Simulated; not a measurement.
# O6Bi2Ag2, revPBE: a self-consistent calculation at fixed positions

Program: an electronic-structure code (development build), plane waves with its own PAW datasets. The cell is strained, with displaced atoms. It was generated, and needn't be a real material.

## Input

Lengths are in Å, energies in eV and positions fractional. Keys for the starting density, mixing and convergence are left out.

```yaml
crystal:
  lattice:
    - [5.720075, 0.001663, -0.004369]
    - [-2.858597, 4.964827, 0.004618]
    - [-0.005121, -3.307759, 5.452419]
  atoms:
    - { symbol: O, position: [0.571945, 0.501533, 0.781434] }
    - { symbol: O, position: [0.250714, 0.858254, 0.808791] }
    - { symbol: O, position: [0.964541, 0.27137, 0.789696] }
    - { symbol: O, position: [0.513194, 0.522808, 0.210882] }
    - { symbol: O, position: [0.744204, 0.221652, 0.282449] }
    - { symbol: O, position: [0.061747, 0.800619, 0.224718] }
    - { symbol: Bi, position: [0.374012, 0.701505, 0.017444] }
    - { symbol: Bi, position: [0.660211, 0.328352, 0.967915] }
    - { symbol: Ag, position: [0.135886, 0.261746, 0.376058] }
    - { symbol: Ag, position: [0.887566, 0.732491, 0.634583] }
kpoints:
  mp_grid: { grid: [4, 4, 4], shift: [0.5, 0.0, 0.5] }
magnetization:
  spin_polarized: false
scf:
  occupations: { method: cold, width: 0.0476 }
  lower_state_search: "off"
hamiltonian:
  pseudopotentials: { kind: paw }
  xc: revpbe
basis:
  ecutwfc: 420
```

## Result

- Free energy: -43408.9738 eV per cell, -4340.8974 eV per atom (its zero depends on the PAW datasets)
- Energy extrapolated to zero smearing: -43408.9749 eV per cell
- Valence electrons: 104
- k-points at the start of the run: 32
- Spin: not polarised

Electrons near each atom are the smooth valence density's integral over a sphere (radii in Å: O 0.95, Bi 1.40, Ag 1.40). The spheres may overlap, only waves up to 11 Å⁻¹ are summed, and the values aren't ionic charges.

| Atom | Electrons |
|---|---|
| O 1 | 5.69 |
| O 2 | 5.64 |
| O 3 | 5.58 |
| O 4 | 5.68 |
| O 5 | 5.50 |
| O 6 | 5.54 |
| Bi 7 | 12.83 |
| Bi 8 | 13.13 |
| Ag 9 | 17.90 |
| Ag 10 | 18.06 |

Long-wave Fourier components of the smooth valence density, as its integral over the cell times exp(-iG·r), in electrons:

| h k l | d, Å | Re | Im |
|---|---|---|---|
| 0 0 1 | 5.454 | 6.07 | 1.40 |
| 0 1 -1 | 4.750 | 10.3 | 5.47 |
| 1 -1 0 | 4.745 | 7.93 | -6.63 |
| 1 0 0 | 4.744 | 8.75 | 1.74 |
| 0 1 0 | 4.247 | -16.0 | 0.15 |
| 1 0 -1 | 4.242 | -14.6 | -1.69 |
| 1 -1 1 | 4.235 | -5.63 | -2.61 |
| 1 -1 -1 | 3.157 | -31.7 | 1.48 |
| 0 1 -2 | 3.156 | -34.8 | -1.42 |
| 1 0 1 | 3.154 | -33.6 | 2.12 |
| 1 1 -1 | 2.866 | 29.4 | -2.87 |
| 1 -2 1 | 2.865 | 27.1 | -2.82 |
| 2 -1 0 | 2.860 | 23.9 | -3.39 |
| 0 1 1 | 2.734 | -18.4 | 1.98 |

This state isn't known to be the ground state.
